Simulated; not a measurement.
# AgLi2Pb, PBE: a self-consistent calculation at fixed positions

Program: an electronic-structure code (development build), plane waves with its own PAW datasets. The cell matches entry 1509444 of the Crystallography Open Database, at 0.982 times its volume per atom.

## Input

Lengths are in Å, energies in eV and positions fractional. Keys for the starting density, mixing and convergence are left out.

```yaml
crystal:
  lattice:
    - [0.0, 3.318851, 3.318851]
    - [3.318851, 0.0, 3.318851]
    - [3.318851, 3.318851, 0.0]
  atoms:
    - { symbol: Ag, position: [0.75, 0.75, 0.75] }
    - { symbol: Li, position: [0.25, 0.25, 0.25] }
    - { symbol: Pb, position: [0.0, 0.0, 0.0] }
    - { symbol: Li, position: [0.5, 0.5, 0.5] }
kpoints:
  mp_grid: { grid: [5, 5, 5], shift: [0.0, 0.0, 0.0] }
magnetization:
  spin_polarized: false
scf:
  occupations: { method: gaussian, width: 0.0309 }
  lower_state_search: "off"
hamiltonian:
  pseudopotentials: { kind: paw }
  xc: pbe
basis:
  ecutwfc: 420
```

## Result

- Free energy: -19907.4523 eV per cell, -4976.8631 eV per atom (its zero depends on the PAW datasets)
- Energy extrapolated to zero smearing: -19907.4513 eV per cell
- Valence electrons: 39
- k-points at the start of the run: 10
- Spin: not polarised

Electrons near each atom are the smooth valence density's integral over a sphere (radii in Å: Ag 1.40, Li 1.40, Pb 1.40). The spheres may overlap, only waves up to 11 Å⁻¹ are summed, and the values aren't ionic charges.

| Atom | Electrons |
|---|---|
| Ag 1 | 18.11 |
| Li 2 | 2.68 |
| Pb 3 | 12.15 |
| Li 4 | 2.62 |

Long-wave Fourier components of the smooth valence density, as the integral over the cell of the density times exp(-iG·r), in electrons:

| h k l | d, Å | Re | Im |
|---|---|---|---|
| 0 0 1 | 3.832 | 7.21 | 12.5 |
| 0 1 0 | 3.832 | 7.21 | 12.5 |
| 1 0 0 | 3.832 | 7.21 | 12.5 |
| 1 1 1 | 3.832 | 7.21 | -12.5 |
| 0 1 1 | 3.319 | -5.24 | 0.00 |
| 1 0 1 | 3.319 | -5.24 | 0.00 |
| 1 1 0 | 3.319 | -5.24 | 0.00 |
| 1 2 1 | 2.347 | 18.8 | 0.00 |
| 2 1 1 | 2.347 | 18.8 | 0.00 |
| 0 1 -1 | 2.347 | 18.8 | 0.00 |
| 1 0 -1 | 2.347 | 18.8 | 0.00 |
| 1 1 2 | 2.347 | 18.8 | 0.00 |
| 1 -1 0 | 2.347 | 18.8 | 0.00 |
| 0 1 2 | 2.001 | 2.74 | -6.84 |

This state isn't known to be the ground state.
